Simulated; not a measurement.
# Be8Si2, a composed functional: a self-consistent calculation at fixed positions

Program: an electronic-structure code (development build), plane waves with its own PAW datasets. The cell is a known structure type with other elements put in, at an estimated volume. It was generated, and needn't be a real material.

## Input

Lengths are in Å, energies in eV and positions fractional. Keys for the starting density, mixing and convergence are left out.

```yaml
crystal:
  lattice:
    - [3.599584, 0.0, 0.0]
    - [0.0, 3.599584, 0.0]
    - [0.0, 0.0, 7.532523]
  atoms:
    - { symbol: Be, position: [0.0, 0.0, 0.0] }
    - { symbol: Be, position: [0.5, 0.5, 0.0] }
    - { symbol: Be, position: [0.0, 0.5, 0.481] }
    - { symbol: Be, position: [0.5, 0.0, 0.519] }
    - { symbol: Si, position: [0.0, 0.5, 0.169] }
    - { symbol: Si, position: [0.5, 0.0, 0.831] }
    - { symbol: Be, position: [0.0, 0.0, 0.304] }
    - { symbol: Be, position: [0.5, 0.5, 0.304] }
    - { symbol: Be, position: [0.5, 0.5, 0.696] }
    - { symbol: Be, position: [0.0, 0.0, 0.696] }
kpoints:
  mp_grid: { grid: [5, 5, 3], shift: [0.0, 0.0, 0.0] }
magnetization:
  spin_polarized: false
scf:
  occupations: { method: gaussian, width: 0.0218 }
  lower_state_search: "off"
hamiltonian:
  pseudopotentials: { kind: paw }
  xc: { exchange: { b88: 0.49, slater: 0.51 }, correlation: pbe }
basis:
  ecutwfc: 420
```

## Result

- Free energy: -1940.7217 eV per cell, -194.0722 eV per atom (its zero depends on the PAW datasets)
- Energy extrapolated to zero smearing: -1940.7212 eV per cell
- Valence electrons: 24
- k-points at the start of the run: 12
- Spin: not polarised

Electrons near each atom are the smooth valence density's integral over a sphere (radii in Å: Be 1.31, Si 1.40). The spheres may overlap, only waves up to 11 Å⁻¹ are summed, and the values aren't ionic charges.

| Atom | Electrons |
|---|---|
| Be 1 | 2.41 |
| Be 2 | 2.41 |
| Be 3 | 2.10 |
| Be 4 | 2.10 |
| Si 5 | 4.24 |
| Si 6 | 4.24 |
| Be 7 | 2.39 |
| Be 8 | 2.39 |
| Be 9 | 2.39 |
| Be 10 | 2.39 |

Long-wave Fourier components of the smooth valence density, as its integral over the cell times exp(-iG·r), in electrons:

| h k l | d, Å | Re | Im |
|---|---|---|---|
| 0 0 1 | 7.532 | 1.08 | 0.00 |
| 0 0 2 | 3.766 | -1.22 | 0.00 |
| 0 1 1 | 3.248 | 0.00 | 2.56 |
| 0 1 -1 | 3.248 | 0.00 | -2.56 |
| 1 0 1 | 3.248 | 0.00 | -2.56 |
| 1 0 -1 | 3.248 | 0.00 | 2.56 |
| 0 1 2 | 2.602 | 0.00 | 0.95 |
| 0 1 -2 | 2.602 | 0.00 | -0.95 |
| 1 0 2 | 2.602 | 0.00 | -0.95 |
| 1 0 -2 | 2.602 | 0.00 | 0.95 |
| 1 1 0 | 2.545 | 0.23 | 0.00 |
| 1 -1 0 | 2.545 | 0.23 | 0.00 |
| 0 0 3 | 2.511 | -0.15 | 0.00 |
| 1 1 1 | 2.411 | 0.29 | 0.00 |

This state isn't known to be the ground state.
